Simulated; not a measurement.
# Na4Y4F4, a composed functional: a self-consistent calculation at fixed positions

Program: an electronic-structure code (development build), plane waves with its own PAW datasets. The cell is a known structure type with other elements put in, at an estimated volume. It was generated, and needn't be a real material.

## Input

Lengths are in Å, energies in eV and positions fractional. Keys for the starting density, mixing and convergence are left out.

```yaml
crystal:
  lattice:
    - [9.705433, 0.0, 0.0]
    - [0.0, 6.182416, 0.0]
    - [0.0, 0.0, 3.994972]
  atoms:
    - { symbol: Na, position: [0.4216, 0.2332, 0.25] }
    - { symbol: Na, position: [0.5784, 0.7668, 0.75] }
    - { symbol: Na, position: [0.9216, 0.2668, 0.25] }
    - { symbol: Na, position: [0.0784, 0.7332, 0.75] }
    - { symbol: "Y", position: [0.1647, 0.0328, 0.25] }
    - { symbol: "Y", position: [0.8353, 0.9672, 0.75] }
    - { symbol: "Y", position: [0.6647, 0.4672, 0.25] }
    - { symbol: "Y", position: [0.3353, 0.5328, 0.75] }
    - { symbol: F, position: [0.469, 0.096, 0.75] }
    - { symbol: F, position: [0.531, 0.904, 0.25] }
    - { symbol: F, position: [0.969, 0.404, 0.75] }
    - { symbol: F, position: [0.031, 0.596, 0.25] }
kpoints:
  mp_grid: { grid: [2, 3, 5], shift: [0.5, 0.0, 0.5] }
magnetization:
  spin_polarized: false
scf:
  occupations: { method: fermi_dirac, width: 0.0272 }
  lower_state_search: "off"
hamiltonian:
  pseudopotentials: { kind: paw }
  xc:
    exchange: { pbe: { weight: 1.0, kappa: 0.82, mu: 0.1111 } }
    correlation: pbe
basis:
  ecutwfc: 420
```

## Result

- Free energy: -24191.8668 eV per cell, -2015.9889 eV per atom (its zero depends on the PAW datasets)
- Energy extrapolated to zero smearing: -24191.8473 eV per cell
- Valence electrons: 108
- k-points at the start of the run: 6
- Spin: not polarised

Electrons near each atom are the smooth valence density's integral over a sphere (radii in Å: Na 1.40, Y 1.40, F 0.96). The spheres may overlap, only waves up to 11 Å⁻¹ are summed, and the values aren't ionic charges.

| Atom | Electrons |
|---|---|
| Na 1 | 8.71 |
| Na 2 | 8.71 |
| Na 3 | 8.71 |
| Na 4 | 8.71 |
| Y 5 | 8.82 |
| Y 6 | 8.82 |
| Y 7 | 8.82 |
| Y 8 | 8.82 |
| F 9 | 6.64 |
| F 10 | 6.64 |
| F 11 | 6.64 |
| F 12 | 6.64 |

Long-wave Fourier components of the smooth valence density, as its integral over the cell times exp(-iG·r), in electrons:

| h k l | d, Å | Re | Im |
|---|---|---|---|
| 1 1 0 | 5.214 | -7.60 | 0.00 |
| 1 -1 0 | 5.214 | -7.60 | 0.00 |
| 2 0 0 | 4.853 | 26.3 | 0.00 |
| 2 1 0 | 3.817 | 24.7 | 0.00 |
| 2 -1 0 | 3.817 | -24.7 | 0.00 |
| 0 1 1 | 3.355 | -19.1 | 0.00 |
| 0 1 -1 | 3.355 | 19.1 | 0.00 |
| 1 1 1 | 3.171 | -15.9 | 0.00 |
| 1 1 -1 | 3.171 | 15.9 | 0.00 |
| 1 -1 1 | 3.171 | -15.9 | 0.00 |
| 1 -1 -1 | 3.171 | 15.9 | 0.00 |
| 0 2 0 | 3.091 | 1.92 | 0.00 |
| 2 0 1 | 3.084 | -4.68 | 0.00 |
| 2 0 -1 | 3.084 | 4.68 | 0.00 |

This state isn't known to be the ground state.
